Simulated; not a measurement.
# SmPd2Os2, a composed functional +U: a self-consistent calculation at fixed positions

Program: an electronic-structure code (development build), plane waves with its own PAW datasets. The cell is a known structure type with other elements put in, at an estimated volume. It was generated, and needn't be a real material.

## Input

Lengths are in Å, energies in eV and positions fractional. Keys for the starting density, mixing and convergence are left out.

```yaml
crystal:
  lattice:
    - [0.0, 4.11254, 0.0]
    - [4.11254, 0.0, 0.0]
    - [2.05627, 2.05627, -5.078017]
  atoms:
    - { symbol: Sm, position: [0.0, 0.0, 0.0] }
    - { symbol: Pd, position: [0.75, 0.25, 0.5] }
    - { symbol: Pd, position: [0.25, 0.75, 0.5] }
    - { symbol: Os, position: [0.3814, 0.3814, 0.2372] }
    - { symbol: Os, position: [0.6186, 0.6186, 0.7628] }
kpoints:
  mp_grid: { grid: [5, 5, 4], shift: [0.5, 0.5, 0.5] }
magnetization:
  spin_polarized: false
scf:
  occupations: { method: cold, width: 0.148 }
hamiltonian:
  pseudopotentials: { kind: paw }
  xc: { exchange: pbe, correlation: vwn5 }
  hubbard:
    projectors: all-electron-ortho-atomic
    sites:
      - { species: Os, l: d, u_eff: 3.66 }
      - { species: Pd, l: d, u_eff: 3.11 }
      - { species: Sm, l: f, u_eff: 7.31 }
basis:
  ecutwfc: 420
```

## Result

- Free energy: -45296.5499 eV per cell, -9059.3100 eV per atom (its zero depends on the PAW datasets)
- Energy extrapolated to zero smearing: -45296.5497 eV per cell
- Valence electrons: 84
- k-points at the start of the run: 50 (the crystal's symmetry wasn't imposed)
- Spin: not polarised

Electrons near each atom are the smooth valence density's integral over a sphere (radii in Å: Sm 1.40, Pd 1.40, Os 1.40). The spheres may overlap, only waves up to 11 Å⁻¹ are summed, and the values aren't ionic charges.

| Atom | Electrons |
|---|---|
| Sm 1 | 13.88 |
| Pd 2 | 17.91 |
| Pd 3 | 17.91 |
| Os 4 | 15.29 |
| Os 5 | 15.29 |

Eigenvalues of the Hubbard occupation matrices (for one spin):

- Sm 1 4f: 0.00 0.00 0.00 0.00 0.97 0.97 0.98
- Pd 2 4d: 0.90 0.90 0.92 0.95 0.97
- Pd 3 4d: 0.90 0.90 0.92 0.95 0.97
- Os 4 5d: 0.64 0.65 0.68 0.74 0.89
- Os 5 5d: 0.64 0.65 0.68 0.74 0.89

Long-wave Fourier components of the smooth valence density, as its integral over the cell times exp(-iG·r), in electrons:

| h k l | d, Å | Re | Im |
|---|---|---|---|
| 0 0 1 | 5.078 | -15.9 | 0.00 |
| 0 1 0 | 3.812 | -5.76 | 0.00 |
| 0 1 1 | 3.812 | -5.76 | 0.00 |
| 1 0 0 | 3.812 | -5.76 | 0.00 |
| 1 0 1 | 3.812 | -5.76 | 0.00 |
| 1 1 1 | 2.908 | 3.38 | 0.00 |
| 1 -1 0 | 2.908 | 3.36 | 0.00 |
| 0 1 2 | 2.614 | 17.3 | 0.00 |
| 0 1 -1 | 2.614 | 17.3 | 0.00 |
| 1 0 2 | 2.614 | 17.3 | 0.00 |
| 1 0 -1 | 2.614 | 17.3 | 0.00 |
| 0 0 2 | 2.539 | 12.5 | 0.00 |
| 1 1 0 | 2.523 | 28.6 | 0.00 |
| 1 1 2 | 2.523 | 28.6 | 0.00 |

This state isn't known to be the ground state.
